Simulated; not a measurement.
# Li2Rb4P2O7N, r2SCAN: a self-consistent calculation at fixed positions

Program: an electronic-structure code (development build), plane waves with its own PAW datasets. The cell is a crystal's, with a point defect. It was generated, and needn't be a real material.

## Input

Lengths are in Å, energies in eV and positions fractional. Keys for the starting density, mixing and convergence are left out.

```yaml
crystal:
  lattice:
    - [5.7685, -0.057661, 0.127251]
    - [2.942439, -5.66149, 0.270074]
    - [-0.175219, 0.281692, -7.884168]
  atoms:
    - { symbol: Li, position: [0.703596, 0.588457, 0.97289] }
    - { symbol: Li, position: [0.286402, 0.412767, 0.480399] }
    - { symbol: Rb, position: [0.098059, 0.796265, 0.200666] }
    - { symbol: Rb, position: [0.886703, 0.213365, 0.706169] }
    - { symbol: Rb, position: [0.42836, 0.132707, 0.060867] }
    - { symbol: Rb, position: [0.564382, 0.870808, 0.553042] }
    - { symbol: P, position: [0.198635, 0.607542, 0.755266] }
    - { symbol: P, position: [0.788091, 0.388867, 0.261201] }
    - { symbol: O, position: [0.13884, 0.733379, 0.586002] }
    - { symbol: O, position: [0.859162, 0.276221, 0.086376] }
    - { symbol: O, position: [0.331933, 0.338581, 0.736215] }
    - { symbol: O, position: [0.670599, 0.650056, 0.223847] }
    - { symbol: O, position: [0.383595, 0.692105, 0.86163] }
    - { symbol: O, position: [0.610884, 0.324083, 0.361547] }
    - { symbol: O, position: [0.931917, 0.689418, 0.854629] }
    - { symbol: "N", position: [0.064426, 0.312048, 0.363884] }
kpoints:
  mp_grid: { grid: [4, 3, 3], shift: [0.0, 0.5, 0.5] }
magnetization:
  spin_polarized: false
scf:
  occupations: { method: fermi_dirac }
  lower_state_search: "off"
hamiltonian:
  pseudopotentials: { kind: paw }
  xc: r2scan
basis:
  ecutwfc: 500
```

## Result

- Free energy: -19420.0279 eV per cell, -1213.7517 eV per atom (its zero depends on the PAW datasets)
- Energy extrapolated to zero smearing: -19419.9262 eV per cell
- Valence electrons: 99
- k-points at the start of the run: 19
- Spin: not polarised

Electrons near each atom are the smooth valence density's integral over a sphere (radii in Å: Li 1.40, Rb 1.40, P 1.39, O 0.95, N 1.02). The spheres may overlap, only waves up to 11 Å⁻¹ are summed, and the values aren't ionic charges.

| Atom | Electrons |
|---|---|
| Li 1 | 3.67 |
| Li 2 | 3.89 |
| Rb 3 | 7.48 |
| Rb 4 | 7.48 |
| Rb 5 | 7.47 |
| Rb 6 | 7.48 |
| P 7 | 9.40 |
| P 8 | 9.79 |
| O 9 | 5.90 |
| O 10 | 5.98 |
| O 11 | 5.94 |
| O 12 | 5.94 |
| O 13 | 5.87 |
| O 14 | 5.89 |
| O 15 | 5.85 |
| N 16 | 4.92 |

Long-wave Fourier components of the smooth valence density, as its integral over the cell times exp(-iG·r), in electrons:

| h k l | d, Å | Re | Im |
|---|---|---|---|
| 0 0 1 | 7.863 | 0.79 | 0.89 |
| 0 1 0 | 5.621 | -12.9 | 0.82 |
| 1 1 0 | 5.167 | 4.79 | 0.09 |
| 1 0 0 | 5.092 | 1.52 | 0.68 |
| 0 1 -1 | 4.736 | 6.93 | 1.72 |
| 1 1 -1 | 4.467 | 10.9 | -3.41 |
| 0 1 1 | 4.425 | -7.32 | 1.57 |
| 1 0 -1 | 4.285 | -11.2 | 2.67 |
| 1 0 1 | 4.263 | 12.2 | 4.54 |
| 1 1 1 | 4.183 | -11.6 | -5.23 |
| 0 0 2 | 3.932 | -10.4 | -3.84 |
| 0 1 -2 | 3.336 | 9.01 | 11.5 |
| 1 1 -2 | 3.243 | -7.20 | 0.12 |
| 1 2 0 | 3.168 | -7.71 | -0.08 |

This state isn't known to be the ground state.
